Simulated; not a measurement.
# As2Tb, PBE: a self-consistent calculation at fixed positions

Program: an electronic-structure code (development build), plane waves with its own PAW datasets. The cell is disordered. It was generated, and needn't be a real material.

## Input

Lengths are in Å, energies in eV and positions fractional. Keys for the starting density, mixing and convergence are left out.

```yaml
crystal:
  lattice:
    - [4.580225, -0.26154, -0.45196]
    - [-0.317772, 4.055013, -0.201193]
    - [0.094712, 0.248244, 4.011906]
  atoms:
    - { symbol: As, position: [0.452088, 0.160172, 0.816667] }
    - { symbol: As, position: [0.125599, 0.605258, 0.869691] }
    - { symbol: Tb, position: [0.664178, 0.695689, 0.336739] }
kpoints:
  mp_grid: { grid: [4, 5, 5], shift: [0.0, 0.0, 0.5] }
magnetization:
  spin_polarized: false
scf:
  occupations: { method: fermi_dirac }
  lower_state_search: "off"
hamiltonian:
  pseudopotentials: { kind: paw }
  xc: pbe
basis:
  ecutwfc: 420
```

## Result

- Free energy: -19653.1622 eV per cell, -6551.0541 eV per atom (its zero depends on the PAW datasets)
- Energy extrapolated to zero smearing: -19652.7591 eV per cell
- Valence electrons: 49
- k-points at the start of the run: 51
- Spin: not polarised

Electrons near each atom are the smooth valence density's integral over a sphere (radii in Å: As 1.40, Tb 1.40). The spheres may overlap, only waves up to 11 Å⁻¹ are summed, and the values aren't ionic charges.

| Atom | Electrons |
|---|---|
| As 1 | 14.08 |
| As 2 | 14.05 |
| Tb 3 | 16.88 |

Long-wave Fourier components of the smooth valence density, as its integral over the cell times exp(-iG·r), in electrons:

| h k l | d, Å | Re | Im |
|---|---|---|---|
| 1 0 0 | 4.558 | -10.8 | 0.28 |
| 0 1 0 | 4.038 | -7.74 | 10.5 |
| 0 0 1 | 4.008 | 5.56 | 7.33 |
| 1 -1 0 | 3.236 | -1.25 | -6.51 |
| 1 0 -1 | 3.132 | -12.7 | -13.2 |
| 1 0 1 | 2.901 | 19.9 | -9.40 |
| 1 1 0 | 2.846 | -15.8 | 7.36 |
| 0 1 1 | 2.845 | 11.0 | -2.33 |
| 0 1 -1 | 2.845 | -13.3 | -7.07 |
| 1 -1 -1 | 2.589 | -21.2 | 13.5 |
| 1 -1 1 | 2.453 | -3.28 | -20.1 |
| 1 1 -1 | 2.375 | 17.2 | 13.1 |
| 2 0 0 | 2.279 | 2.37 | -11.6 |
| 1 1 1 | 2.270 | -16.7 | 9.86 |

This state isn't known to be the ground state.
